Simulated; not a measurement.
# B2GdRh3, PBE: a self-consistent calculation at fixed positions

Program: an electronic-structure code (development build), plane waves with its own PAW datasets. The cell matches entry 1510706 of the Crystallography Open Database, at 1.010 times its volume per atom.

## Input

Lengths are in Å, energies in eV and positions fractional. Keys for the starting density, mixing and convergence are left out.

```yaml
crystal:
  lattice:
    - [5.420759, 0.0, 0.0]
    - [-2.71038, 4.69452, 0.0]
    - [0.0, 0.0, 3.122229]
  atoms:
    - { symbol: B, position: [0.3333, 0.6667, 0.0] }
    - { symbol: B, position: [0.6666, 0.3333, 0.0] }
    - { symbol: Gd, position: [0.0, 0.0, 0.0] }
    - { symbol: Rh, position: [0.5, 0.0, 0.5] }
    - { symbol: Rh, position: [0.5, 0.5, 0.5] }
    - { symbol: Rh, position: [0.0, 0.5, 0.5] }
kpoints:
  mp_grid: { grid: [4, 4, 6], shift: [0.0, 0.0, 0.5] }
magnetization:
  spin_polarized: false
scf:
  occupations: { method: fermi_dirac }
  lower_state_search: "off"
hamiltonian:
  pseudopotentials: { kind: paw }
  xc: pbe
basis:
  ecutwfc: 420
```

## Result

- Free energy: -28849.8006 eV per cell, -4808.3001 eV per atom (its zero depends on the PAW datasets)
- Energy extrapolated to zero smearing: -28849.3577 eV per cell
- Valence electrons: 75
- k-points at the start of the run: 21
- Spin: not polarised

Electrons near each atom are the smooth valence density's integral over a sphere (radii in Å: B 1.15, Gd 1.40, Rh 1.40). The spheres may overlap, only waves up to 11 Å⁻¹ are summed, and the values aren't ionic charges.

| Atom | Electrons |
|---|---|
| B 1 | 2.99 |
| B 2 | 2.99 |
| Gd 3 | 15.93 |
| Rh 4 | 16.62 |
| Rh 5 | 16.62 |
| Rh 6 | 16.62 |

Long-wave Fourier components of the smooth valence density, as its integral over the cell times exp(-iG·r), in electrons:

| h k l | d, Å | Re | Im |
|---|---|---|---|
| 0 1 0 | 4.694 | -2.05 | 0.00 |
| 1 -1 0 | 4.694 | -2.05 | 0.00 |
| 1 0 0 | 4.694 | -2.05 | 0.00 |
| 0 0 1 | 3.122 | -19.4 | 0.00 |
| 1 1 0 | 2.710 | 1.91 | 0.00 |
| 1 -2 0 | 2.710 | 1.91 | 0.00 |
| 2 -1 0 | 2.710 | 1.91 | 0.00 |
| 0 1 1 | 2.600 | 17.5 | 0.00 |
| 0 1 -1 | 2.600 | 17.5 | 0.00 |
| 1 0 1 | 2.600 | 17.5 | 0.00 |
| 1 0 -1 | 2.600 | 17.5 | 0.00 |
| 1 -1 1 | 2.600 | 17.5 | 0.00 |
| 1 -1 -1 | 2.600 | 17.5 | 0.00 |
| 0 2 0 | 2.347 | 32.2 | 0.00 |

This state isn't known to be the ground state.
